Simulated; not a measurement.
# NiNb2Se4, a composed functional +U: a self-consistent calculation at fixed positions

Program: an electronic-structure code (development build), plane waves with its own PAW datasets. The cell is a known structure type with other elements put in, at an estimated volume. It was generated, and needn't be a real material.

## Input

Lengths are in Å, energies in eV and positions fractional. Keys for the starting density, mixing and convergence are left out.

```yaml
crystal:
  lattice:
    - [0.0, 3.46907, 0.0]
    - [6.529865, -1.734535, 0.0]
    - [2.795129, 0.0, -5.533413]
  atoms:
    - { symbol: Ni, position: [0.0, 0.0, 0.0] }
    - { symbol: Nb, position: [0.7408, 0.4816, 0.3049] }
    - { symbol: Nb, position: [0.2592, 0.5184, 0.6951] }
    - { symbol: Se, position: [0.6375, 0.275, 0.027] }
    - { symbol: Se, position: [0.3625, 0.725, 0.973] }
    - { symbol: Se, position: [0.1108, 0.2216, 0.5512] }
    - { symbol: Se, position: [0.8892, 0.7784, 0.4488] }
kpoints:
  mp_grid: { grid: [5, 3, 3], shift: [0.5, 0.0, 0.0] }
magnetization:
  spin_polarized: false
scf:
  occupations: { method: gaussian, width: 0.1264 }
  lower_state_search: "off"
hamiltonian:
  pseudopotentials: { kind: paw }
  xc: { exchange: r2scan, correlation: pbesol }
  hubbard:
    projectors: all-electron-ortho-atomic
    sites: [{ species: Ni, l: d, u_eff: 4.28 }]
basis:
  ecutwfc: 500
```

## Result

- Free energy: -36930.5442 eV per cell, -5275.7920 eV per atom (its zero depends on the PAW datasets)
- Energy extrapolated to zero smearing: -36930.5305 eV per cell
- Valence electrons: 108
- k-points at the start of the run: 23
- Spin: not polarised

Electrons near each atom are the smooth valence density's integral over a sphere (radii in Å: Ni 1.38, Nb 1.40, Se 1.40). The spheres may overlap, only waves up to 11 Å⁻¹ are summed, and the values aren't ionic charges.

| Atom | Electrons |
|---|---|
| Ni 1 | 17.65 |
| Nb 2 | 11.68 |
| Nb 3 | 11.68 |
| Se 4 | 15.33 |
| Se 5 | 15.33 |
| Se 6 | 15.53 |
| Se 7 | 15.53 |

Eigenvalues of the Hubbard occupation matrices (for one spin):

- Ni 1 3d: 0.70 0.87 0.95 0.98 0.98

Long-wave Fourier components of the smooth valence density, as its integral over the cell times exp(-iG·r), in electrons:

| h k l | d, Å | Re | Im |
|---|---|---|---|
| 0 1 0 | 5.829 | -4.01 | 0.00 |
| 0 0 1 | 5.533 | 10.3 | 0.00 |
| 0 1 1 | 5.412 | 16.1 | 0.00 |
| 0 1 -1 | 3.332 | 10.3 | 0.00 |
| 1 0 0 | 3.325 | 16.1 | 0.00 |
| 1 -1 0 | 3.325 | 16.1 | 0.00 |
| 0 2 1 | 3.253 | 15.1 | 0.00 |
| 0 1 2 | 3.099 | 5.00 | 0.00 |
| 1 0 1 | 3.027 | 4.12 | 0.00 |
| 1 -1 -1 | 3.027 | 4.12 | 0.00 |
| 0 2 0 | 2.914 | -14.2 | 0.00 |
| 0 0 2 | 2.767 | 39.7 | 0.00 |
| 0 2 2 | 2.706 | -33.2 | 0.00 |
| 1 0 -1 | 2.701 | -32.5 | 0.00 |

This state isn't known to be the ground state.
